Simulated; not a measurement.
# P, PBE: a self-consistent calculation at fixed positions

Program: an electronic-structure code (development build), plane waves with its own PAW datasets. The cell is a known structure type with other elements put in, at an estimated volume. It was generated, and needn't be a real material.

## Input

Lengths are in Å, energies in eV and positions fractional. Keys for the starting density, mixing and convergence are left out.

```yaml
crystal:
  lattice:
    - [0.0, 2.11288, 2.11288]
    - [2.11288, 0.0, 2.11288]
    - [2.11288, 2.11288, 0.0]
  atoms:
    - { symbol: P, position: [0.0, 0.0, 0.0] }
kpoints:
  mp_grid: { grid: [7, 7, 7], shift: [0.0, 0.0, 0.0] }
magnetization:
  spin_polarized: false
scf:
  occupations: { method: fermi_dirac }
  lower_state_search: "off"
hamiltonian:
  pseudopotentials: { kind: paw }
  xc: pbe
basis:
  ecutwfc: 420
```

## Result

- Free energy: -754.5931 eV per cell, -754.5931 eV per atom (its zero depends on the PAW datasets)
- Energy extrapolated to zero smearing: -754.5723 eV per cell
- Valence electrons: 5
- k-points at the start of the run: 20
- Spin: not polarised

Electrons near each atom are the smooth valence density's integral over a sphere (radii in Å: P 1.39). The spheres may overlap, only waves up to 11 Å⁻¹ are summed, and the values aren't ionic charges.

| Atom | Electrons |
|---|---|
| P 1 | 3.95 |

Long-wave Fourier components of the smooth valence density, as its integral over the cell times exp(-iG·r), in electrons:

| h k l | d, Å | Re | Im |
|---|---|---|---|
| 1 1 1 | 2.440 | 0.88 | 0.00 |
| 0 0 1 | 2.440 | 0.88 | 0.00 |
| 0 1 0 | 2.440 | 0.88 | 0.00 |
| 1 0 0 | 2.440 | 0.88 | 0.00 |
| 0 1 1 | 2.113 | 0.43 | 0.00 |
| 1 0 1 | 2.113 | 0.43 | 0.00 |
| 1 1 0 | 2.113 | 0.43 | 0.00 |
| 0 1 -1 | 1.494 | -0.13 | 0.00 |
| 1 0 -1 | 1.494 | -0.13 | 0.00 |
| 1 1 2 | 1.494 | -0.13 | 0.00 |
| 1 2 1 | 1.494 | -0.13 | 0.00 |
| 1 -1 0 | 1.494 | -0.13 | 0.00 |
| 2 1 1 | 1.494 | -0.13 | 0.00 |
| 0 1 2 | 1.274 | -0.19 | 0.00 |

This state isn't known to be the ground state.
